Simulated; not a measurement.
# Mo, PBE: a self-consistent calculation at fixed positions

Program: an electronic-structure code (development build), plane waves with its own PAW datasets. The cell is a known structure type with other elements put in, then strained and with its atoms displaced. It was generated, and needn't be a real material.

## Input

Lengths are in Å, energies in eV and positions fractional. Keys for the starting density, mixing and convergence are left out.

```yaml
crystal:
  lattice:
    - [-1.680889, 1.686956, 1.691612]
    - [1.697364, -1.668707, 1.689838]
    - [1.684618, 1.672436, -1.673363]
  atoms:
    - { symbol: Mo, position: [0.944098, 0.003383, 0.995843] }
kpoints:
  mp_grid: { grid: [7, 7, 7], shift: [0.0, 0.0, 0.0] }
magnetization:
  spin_polarized: false
scf:
  occupations: { method: fermi_dirac }
  lower_state_search: "off"
hamiltonian:
  pseudopotentials: { kind: paw }
  xc: pbe
basis:
  ecutwfc: 420
```

## Result

- Free energy: -4955.5897 eV per cell, -4955.5897 eV per atom (its zero depends on the PAW datasets)
- Energy extrapolated to zero smearing: -4955.5722 eV per cell
- Valence electrons: 14
- k-points at the start of the run: 172
- Spin: not polarised

Electrons near each atom are the smooth valence density's integral over a sphere (radii in Å: Mo 1.40). The spheres may overlap, only waves up to 11 Å⁻¹ are summed, and the values aren't ionic charges.

| Atom | Electrons |
|---|---|
| Mo 1 | 12.39 |

Long-wave Fourier components of the smooth valence density, as its integral over the cell times exp(-iG·r), in electrons:

| h k l | d, Å | Re | Im |
|---|---|---|---|
| 0 1 0 | 2.403 | 5.78 | -0.12 |
| 1 0 0 | 2.396 | 5.41 | 1.98 |
| 0 0 1 | 2.386 | 5.72 | 0.15 |
| 1 -1 0 | 2.381 | 5.32 | 2.08 |
| 1 0 -1 | 2.380 | 5.40 | 1.82 |
| 0 1 -1 | 2.370 | 5.66 | -0.27 |
| 1 -1 -1 | 1.691 | 2.85 | 1.03 |
| 1 1 -1 | 1.691 | 2.89 | 0.91 |
| 1 -1 1 | 1.680 | 2.74 | 1.16 |
| 1 1 0 | 1.389 | 1.67 | 0.57 |
| 0 1 1 | 1.387 | 1.76 | 0.01 |
| 1 0 1 | 1.383 | 1.61 | 0.64 |
| 1 -2 0 | 1.380 | 1.60 | 0.66 |
| 2 0 -1 | 1.379 | 1.34 | 1.08 |

This state isn't known to be the ground state.
